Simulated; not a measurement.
# SnAg2, r2SCAN: a self-consistent calculation at fixed positions

Program: an electronic-structure code (development build), plane waves with its own PAW datasets. The cell is a known structure type with other elements put in, at an estimated volume. It was generated, and needn't be a real material.

## Input

Lengths are in Å, energies in eV and positions fractional. Keys for the starting density, mixing and convergence are left out.

```yaml
crystal:
  lattice:
    - [4.58764, 0.0, 0.0]
    - [-2.29382, 3.973015, 0.0]
    - [0.0, 0.0, 3.286169]
  atoms:
    - { symbol: Sn, position: [0.0, 0.0, 0.0] }
    - { symbol: Ag, position: [0.3333, 0.6667, 0.5] }
    - { symbol: Ag, position: [0.6666, 0.3333, 0.5] }
kpoints:
  mp_grid: { grid: [5, 5, 6], shift: [0.0, 0.0, 0.5] }
magnetization:
  spin_polarized: false
scf:
  occupations: { method: fermi_dirac }
  lower_state_search: "off"
hamiltonian:
  pseudopotentials: { kind: paw }
  xc: r2scan
basis:
  ecutwfc: 500
```

## Result

- Free energy: -21245.8803 eV per cell, -7081.9601 eV per atom (its zero depends on the PAW datasets)
- Energy extrapolated to zero smearing: -21245.8635 eV per cell
- Valence electrons: 52
- k-points at the start of the run: 27
- Spin: not polarised

Electrons near each atom are the smooth valence density's integral over a sphere (radii in Å: Sn 1.40, Ag 1.40). The spheres may overlap, only waves up to 11 Å⁻¹ are summed, and the values aren't ionic charges.

| Atom | Electrons |
|---|---|
| Sn 1 | 12.17 |
| Ag 2 | 18.15 |
| Ag 3 | 18.15 |

Long-wave Fourier components of the smooth valence density, as its integral over the cell times exp(-iG·r), in electrons:

| h k l | d, Å | Re | Im |
|---|---|---|---|
| 0 1 0 | 3.973 | -4.91 | 0.00 |
| 1 0 0 | 3.973 | -4.92 | 0.00 |
| 1 -1 0 | 3.973 | -4.92 | 0.00 |
| 0 0 1 | 3.286 | -18.1 | 0.00 |
| 0 1 1 | 2.532 | 17.9 | 0.00 |
| 0 1 -1 | 2.532 | 17.9 | 0.00 |
| 1 0 1 | 2.532 | 17.9 | 0.00 |
| 1 0 -1 | 2.532 | 17.9 | 0.00 |
| 1 -1 1 | 2.532 | 17.9 | 0.00 |
| 1 -1 -1 | 2.532 | 17.9 | 0.00 |
| 1 1 0 | 2.294 | 26.0 | 0.01 |
| 1 -2 0 | 2.294 | 26.0 | 0.01 |
| 2 -1 0 | 2.294 | 26.0 | 0.01 |
| 0 2 0 | 1.986 | -3.15 | 0.00 |

This state isn't known to be the ground state.
